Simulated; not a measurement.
# Li2Co2F8, r2SCAN: a self-consistent calculation at fixed positions

Program: an electronic-structure code (development build), plane waves with its own PAW datasets. The cell is a slab in vacuum. It was generated, and needn't be a real material.

## Input

Lengths are in Å, energies in eV and positions fractional. Keys for the starting density, mixing and convergence are left out.

```yaml
crystal:
  lattice:
    - [5.320389, 0.0, 0.0]
    - [-2.248994, -4.963482, 0.0]
    - [0.0, 0.0, 20.73047572]
  atoms:
    - { symbol: Li, position: [0.507101, 0.998893, 0.4115137] }
    - { symbol: Li, position: [0.497679, 0.481425, 0.52509772] }
    - { symbol: Co, position: [0.003091, 0.993532, 0.51894608] }
    - { symbol: Co, position: [0.022966, 0.515702, 0.41002436] }
    - { symbol: F, position: [0.870539, 0.686651, 0.4800059] }
    - { symbol: F, position: [0.140979, 0.820329, 0.58628408] }
    - { symbol: F, position: [0.151242, 0.327875, 0.56870888] }
    - { symbol: F, position: [0.851581, 0.159214, 0.46164197] }
    - { symbol: F, position: [0.333838, 0.643104, 0.45219241] }
    - { symbol: F, position: [0.680632, 0.89659, 0.56663594] }
    - { symbol: F, position: [0.682847, 0.365422, 0.58997564] }
    - { symbol: F, position: [0.3367, 0.111336, 0.4780998] }
kpoints:
  mp_grid: { grid: [4, 4, 1], shift: [0.5, 0.0, 0.0] }
magnetization:
  spin_polarized: false
scf:
  occupations: { method: gaussian, width: 0.2913 }
  lower_state_search: "off"
hamiltonian:
  pseudopotentials: { kind: paw }
  xc: r2scan
efield:
  axis: 3
  dipole_correction: true
basis:
  ecutwfc: 500
```

## Result

- Free energy: -17145.1825 eV per cell, -1428.7652 eV per atom (its zero depends on the PAW datasets)
- Energy extrapolated to zero smearing: -17144.8884 eV per cell
- Valence electrons: 96
- k-points at the start of the run: 8
- Spin: not polarised

Electrons near each atom are the smooth valence density's integral over a sphere (radii in Å: Li 1.40, Co 1.39, F 0.96). The spheres may overlap, only waves up to 11 Å⁻¹ are summed, and the values aren't ionic charges.

| Atom | Electrons |
|---|---|
| Li 1 | 3.16 |
| Li 2 | 3.42 |
| Co 3 | 17.94 |
| Co 4 | 16.66 |
| F 5 | 6.79 |
| F 6 | 6.49 |
| F 7 | 6.60 |
| F 8 | 6.74 |
| F 9 | 6.75 |
| F 10 | 6.60 |
| F 11 | 6.43 |
| F 12 | 6.76 |

Long-wave Fourier components of the smooth valence density, as its integral over the cell times exp(-iG·r), in electrons:

| h k l | d, Å | Re | Im |
|---|---|---|---|
| 0 0 1 | 20.730 | -88.2 | -0.29 |
| 0 0 2 | 10.365 | 67.1 | 0.31 |
| 0 0 3 | 6.910 | -39.2 | -0.14 |
| 0 0 4 | 5.183 | 12.1 | 0.13 |
| 0 1 0 | 4.963 | 2.34 | 2.45 |
| 1 0 0 | 4.846 | 28.8 | -2.25 |
| 0 1 1 | 4.827 | -2.79 | 5.83 |
| 0 1 -1 | 4.827 | -5.98 | -10.2 |
| 1 0 1 | 4.719 | -28.8 | -2.25 |
| 1 0 -1 | 4.719 | -23.9 | 6.24 |
| 1 -1 0 | 4.524 | -2.34 | -0.07 |
| 0 1 2 | 4.477 | 6.99 | -12.2 |
| 0 1 -2 | 4.477 | 12.3 | 15.3 |
| 1 -1 1 | 4.420 | 2.64 | 10.4 |

This state isn't known to be the ground state.
